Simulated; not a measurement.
# Mo2O8Cl2N2, r2SCAN: a self-consistent calculation at fixed positions

Program: an electronic-structure code (development build), plane waves with its own PAW datasets. The cell is a known structure type with other elements put in, at an estimated volume. It was generated, and needn't be a real material.

## Input

Lengths are in Å, energies in eV and positions fractional. Keys for the starting density, mixing and convergence are left out.

```yaml
crystal:
  lattice:
    - [6.630242, 0.0, 0.0]
    - [0.0, 6.630242, 0.0]
    - [0.0, 0.0, 5.047093]
  atoms:
    - { symbol: Mo, position: [0.75, 0.25, 0.0] }
    - { symbol: Mo, position: [0.25, 0.75, 0.0] }
    - { symbol: O, position: [0.25, 0.9608, 0.2067] }
    - { symbol: O, position: [0.5392, 0.25, 0.2067] }
    - { symbol: O, position: [0.25, 0.5392, 0.2067] }
    - { symbol: O, position: [0.9608, 0.25, 0.2067] }
    - { symbol: O, position: [0.75, 0.0392, 0.7933] }
    - { symbol: O, position: [0.0392, 0.75, 0.7933] }
    - { symbol: O, position: [0.75, 0.4608, 0.7933] }
    - { symbol: O, position: [0.4608, 0.75, 0.7933] }
    - { symbol: Cl, position: [0.25, 0.25, 0.7091] }
    - { symbol: Cl, position: [0.75, 0.75, 0.2909] }
    - { symbol: "N", position: [0.25, 0.25, 0.2704] }
    - { symbol: "N", position: [0.75, 0.75, 0.7296] }
kpoints:
  mp_grid: { grid: [3, 3, 4], shift: [0.5, 0.5, 0.5] }
magnetization:
  spin_polarized: false
scf:
  occupations: { method: fermi_dirac, width: 0.1176 }
  lower_state_search: "off"
hamiltonian:
  pseudopotentials: { kind: paw }
  xc: r2scan
basis:
  ecutwfc: 500
```

## Result

- Free energy: -17402.4700 eV per cell, -1243.0336 eV per atom (its zero depends on the PAW datasets)
- Energy extrapolated to zero smearing: -17402.4619 eV per cell
- Valence electrons: 100
- k-points at the start of the run: 6
- Spin: not polarised

Electrons near each atom are the smooth valence density's integral over a sphere (radii in Å: Mo 1.40, O 0.95, Cl 1.28, N 1.02). The spheres may overlap, only waves up to 11 Å⁻¹ are summed, and the values aren't ionic charges.

| Atom | Electrons |
|---|---|
| Mo 1 | 14.58 |
| Mo 2 | 14.58 |
| O 3 | 5.68 |
| O 4 | 5.68 |
| O 5 | 5.68 |
| O 6 | 5.68 |
| O 7 | 5.68 |
| O 8 | 5.68 |
| O 9 | 5.68 |
| O 10 | 5.68 |
| Cl 11 | 5.97 |
| Cl 12 | 5.97 |
| N 13 | 4.03 |
| N 14 | 4.03 |

Long-wave Fourier components of the smooth valence density, as its integral over the cell times exp(-iG·r), in electrons:

| h k l | d, Å | Re | Im |
|---|---|---|---|
| 0 0 1 | 5.047 | 29.1 | 0.00 |
| 1 1 0 | 4.688 | 12.9 | 0.00 |
| 1 -1 0 | 4.688 | -12.9 | 0.00 |
| 0 1 1 | 4.016 | -12.9 | 0.00 |
| 0 1 -1 | 4.016 | 12.9 | 0.00 |
| 1 0 1 | 4.016 | -12.9 | 0.00 |
| 1 0 -1 | 4.016 | 12.9 | 0.00 |
| 1 1 1 | 3.435 | 22.2 | 0.00 |
| 1 1 -1 | 3.435 | 22.2 | 0.00 |
| 1 -1 1 | 3.435 | -22.2 | 0.00 |
| 1 -1 -1 | 3.435 | -22.2 | 0.00 |
| 0 2 0 | 3.315 | -32.5 | 0.00 |
| 2 0 0 | 3.315 | -32.5 | 0.00 |
| 0 2 1 | 2.771 | -12.1 | 0.00 |

This state isn't known to be the ground state.
